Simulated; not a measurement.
# C2Cl3H, r2SCAN: a self-consistent calculation at fixed positions

Program: an electronic-structure code (development build), plane waves with its own PAW datasets. The system is an isolated atom, molecule or cluster in a periodic box.

## Input

Lengths are in Å, energies in eV and positions fractional. Keys for the starting density, mixing and convergence are left out.

```yaml
crystal:
  lattice:
    - [14.552133, 0.0, 0.0]
    - [0.0, 11.567569, 0.0]
    - [0.0, 0.0, 13.657834]
  atoms:
    - { symbol: C, position: [0.533830178, 0.490020063, 0.497218688] }
    - { symbol: C, position: [0.466438426, 0.530518349, 0.551548621] }
    - { symbol: Cl, position: [0.514591803, 0.441481171, 0.373914637] }
    - { symbol: Cl, position: [0.649064238, 0.482645559, 0.544906003] }
    - { symbol: H, position: [0.48221839, 0.558518829, 0.626085363] }
    - { symbol: Cl, position: [0.350935762, 0.542858688, 0.512045346] }
kpoints:
  mp_grid: { grid: [1, 1, 1], shift: [0.0, 0.0, 0.0] }
magnetization:
  spin_polarized: false
scf:
  occupations: { method: fixed }
  lower_state_search: "off"
hamiltonian:
  pseudopotentials: { kind: paw }
  xc: r2scan
basis:
  ecutwfc: 500
```

## Result

- Free energy: -3769.9529 eV per cell, -628.3255 eV per atom (its zero depends on the PAW datasets)
- Valence electrons: 30
- k-points at the start of the run: 1
- Spin: not polarised

Electrons near each atom are the smooth valence density's integral over a sphere (radii in Å: C 1.06, Cl 1.28, H 0.66). The spheres may overlap, only waves up to 11 Å⁻¹ are summed, and the values aren't ionic charges.

| Atom | Electrons |
|---|---|
| C 1 | 4.32 |
| C 2 | 4.51 |
| Cl 3 | 6.28 |
| Cl 4 | 6.28 |
| H 5 | 0.85 |
| Cl 6 | 6.31 |

Long-wave Fourier components of the smooth valence density, as its integral over the cell times exp(-iG·r), in electrons:

| h k l | d, Å | Re | Im |
|---|---|---|---|
| 1 0 0 | 14.552 | -23.4 | 0.51 |
| 0 0 1 | 13.658 | -26.2 | -0.64 |
| 0 1 0 | 11.568 | -27.7 | -0.54 |
| 1 0 1 | 9.959 | 19.8 | 1.37 |
| 1 0 -1 | 9.959 | 20.3 | -1.73 |
| 1 1 0 | 9.055 | 24.0 | 0.31 |
| 1 -1 0 | 9.055 | 19.2 | -1.55 |
| 0 1 1 | 8.827 | 22.3 | 0.30 |
| 0 1 -1 | 8.827 | 26.3 | -0.43 |
| 1 1 1 | 7.547 | -18.5 | -1.08 |
| 1 1 -1 | 7.547 | -23.1 | 1.03 |
| 1 -1 1 | 7.547 | -18.0 | -0.75 |
| 1 -1 -1 | 7.547 | -14.7 | 2.06 |
| 2 0 0 | 7.276 | 9.73 | -0.93 |

This state isn't known to be the ground state.
